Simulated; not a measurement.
# Pb2Tl4Zr2S8, PBE: a self-consistent calculation at fixed positions

Program: an electronic-structure code (development build), plane waves with its own PAW datasets. The cell is strained, with displaced atoms. It was generated, and needn't be a real material.

## Input

Lengths are in Å, energies in eV and positions fractional. Keys for the starting density, mixing and convergence are left out.

```yaml
crystal:
  lattice:
    - [-0.000313, 8.251103, 0.000284]
    - [7.764514, -4.125846, 0.001801]
    - [2.217299, -0.000305, -6.407788]
  atoms:
    - { symbol: Pb, position: [0.649478, 0.005638, 0.731792] }
    - { symbol: Pb, position: [0.407026, 0.014918, 0.25275] }
    - { symbol: Tl, position: [0.624482, 0.499199, 0.79027] }
    - { symbol: Tl, position: [0.129783, 0.489481, 0.707583] }
    - { symbol: Tl, position: [0.350298, 0.514737, 0.23608] }
    - { symbol: Tl, position: [0.872437, 0.50413, 0.287628] }
    - { symbol: Zr, position: [0.100072, 0.005519, 0.777072] }
    - { symbol: Zr, position: [0.901035, 0.009871, 0.257421] }
    - { symbol: S, position: [0.181491, 0.186907, 0.018635] }
    - { symbol: S, position: [0.004251, 0.808097, 0.483202] }
    - { symbol: S, position: [0.793483, 0.803923, 0.99788] }
    - { symbol: S, position: [0.977814, 0.16216, 0.502599] }
    - { symbol: S, position: [0.432712, 0.199056, 0.550105] }
    - { symbol: S, position: [0.249115, 0.798893, 0.945627] }
    - { symbol: S, position: [0.550615, 0.775735, 0.492953] }
    - { symbol: S, position: [0.78897, 0.228396, 0.029471] }
kpoints:
  mp_grid: { grid: [3, 3, 3], shift: [0.0, 0.0, 0.5] }
magnetization:
  spin_polarized: false
scf:
  occupations: { method: fermi_dirac }
  lower_state_search: "off"
hamiltonian:
  pseudopotentials: { kind: paw }
  xc: pbe
basis:
  ecutwfc: 420
```

## Result

- Free energy: -85186.4316 eV per cell, -5324.1520 eV per atom (its zero depends on the PAW datasets)
- Energy extrapolated to zero smearing: -85186.4308 eV per cell
- Valence electrons: 152
- k-points at the start of the run: 14
- Spin: not polarised

Electrons near each atom are the smooth valence density's integral over a sphere (radii in Å: Pb 1.40, Tl 1.40, Zr 1.40, S 1.32). The spheres may overlap, only waves up to 11 Å⁻¹ are summed, and the values aren't ionic charges.

| Atom | Electrons |
|---|---|
| Pb 1 | 11.94 |
| Pb 2 | 11.83 |
| Tl 3 | 11.16 |
| Tl 4 | 11.16 |
| Tl 5 | 11.15 |
| Tl 6 | 11.15 |
| Zr 7 | 10.01 |
| Zr 8 | 10.18 |
| S 9 | 5.48 |
| S 10 | 5.34 |
| S 11 | 5.39 |
| S 12 | 5.57 |
| S 13 | 5.25 |
| S 14 | 5.23 |
| S 15 | 5.27 |
| S 16 | 5.27 |

Long-wave Fourier components of the smooth valence density, as its integral over the cell times exp(-iG·r), in electrons:

| h k l | d, Å | Re | Im |
|---|---|---|---|
| 0 1 0 | 7.338 | 12.8 | -1.44 |
| 1 -1 0 | 7.192 | 4.06 | 5.38 |
| 1 0 0 | 7.192 | 5.75 | 1.97 |
| 0 0 1 | 6.408 | -2.25 | 0.55 |
| 0 1 1 | 5.870 | 0.57 | -0.14 |
| 1 -1 -1 | 5.218 | 5.47 | -5.72 |
| 1 0 1 | 5.217 | -3.12 | -1.16 |
| 1 0 -1 | 4.444 | 2.20 | 0.10 |
| 1 -1 1 | 4.444 | 1.41 | 0.55 |
| 1 -2 0 | 4.208 | 1.60 | -0.74 |
| 1 1 0 | 4.208 | -0.28 | 0.88 |
| 0 1 -1 | 4.195 | 0.16 | -1.24 |
| 2 -1 0 | 4.126 | 7.70 | 1.65 |
| 1 -2 -1 | 4.083 | -0.06 | 0.06 |

This state isn't known to be the ground state.
